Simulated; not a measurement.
# Rb3Cl6Sc, r2SCAN: a self-consistent calculation at fixed positions

Program: an electronic-structure code (development build), plane waves with its own PAW datasets. The cell is strained, with displaced atoms. It was generated, and needn't be a real material.

## Input

Lengths are in Å, energies in eV and positions fractional. Keys for the starting density, mixing and convergence are left out.

```yaml
crystal:
  lattice:
    - [-0.001377, 5.208136, 5.192579]
    - [5.210965, -0.004921, 5.196123]
    - [5.209081, 5.209796, -0.003037]
  atoms:
    - { symbol: Rb, position: [0.261006, 0.261682, 0.234684] }
    - { symbol: Rb, position: [0.744007, 0.751628, 0.758792] }
    - { symbol: Rb, position: [0.509534, 0.493074, 0.493137] }
    - { symbol: Cl, position: [0.212784, 0.765518, 0.792047] }
    - { symbol: Cl, position: [0.780923, 0.217644, 0.750826] }
    - { symbol: Cl, position: [0.77914, 0.22287, 0.218071] }
    - { symbol: Cl, position: [0.242757, 0.772427, 0.230366] }
    - { symbol: Cl, position: [0.776198, 0.762838, 0.214745] }
    - { symbol: Cl, position: [0.240516, 0.21274, 0.771709] }
    - { symbol: Sc, position: [0.977044, 0.002274, 0.006366] }
kpoints:
  mp_grid: { grid: [3, 3, 3], shift: [0.5, 0.0, 0.0] }
magnetization:
  spin_polarized: false
scf:
  occupations: { method: fermi_dirac }
  lower_state_search: "off"
hamiltonian:
  pseudopotentials: { kind: paw }
  xc: r2scan
total_charge: -2
basis:
  ecutwfc: 500
```

## Result

- Free energy: -18481.7563 eV per cell, -1848.1756 eV per atom (its zero depends on the PAW datasets)
- Energy extrapolated to zero smearing: -18481.6440 eV per cell
- Valence electrons: 82
- k-points at the start of the run: 14
- Spin: not polarised

Electrons near each atom are the smooth valence density's integral over a sphere (radii in Å: Rb 1.40, Cl 1.28, Sc 1.40). The spheres may overlap, only waves up to 11 Å⁻¹ are summed, and the values aren't ionic charges.

| Atom | Electrons |
|---|---|
| Rb 1 | 7.47 |
| Rb 2 | 7.47 |
| Rb 3 | 7.68 |
| Cl 4 | 6.37 |
| Cl 5 | 6.37 |
| Cl 6 | 6.40 |
| Cl 7 | 6.33 |
| Cl 8 | 6.40 |
| Cl 9 | 6.34 |
| Sc 10 | 10.30 |

Long-wave Fourier components of the smooth valence density, as its integral over the cell times exp(-iG·r), in electrons:

| h k l | d, Å | Re | Im |
|---|---|---|---|
| 0 1 0 | 6.015 | 7.23 | -0.14 |
| 0 0 1 | 6.012 | 8.87 | -0.60 |
| 1 0 0 | 6.010 | 6.56 | 1.63 |
| 1 1 1 | 6.008 | 5.32 | 0.76 |
| 1 0 1 | 5.211 | 13.9 | 0.73 |
| 0 1 1 | 5.211 | 14.3 | 2.71 |
| 1 1 0 | 5.196 | 14.1 | 1.74 |
| 1 -1 0 | 3.686 | 14.7 | 0.78 |
| 1 1 2 | 3.684 | 14.6 | 0.89 |
| 0 1 -1 | 3.682 | 14.6 | 0.12 |
| 1 2 1 | 3.679 | 14.5 | -1.30 |
| 1 0 -1 | 3.679 | 14.9 | -0.37 |
| 2 1 1 | 3.677 | 13.9 | 1.94 |
| 1 -1 1 | 3.143 | 2.55 | 1.04 |

This state isn't known to be the ground state.
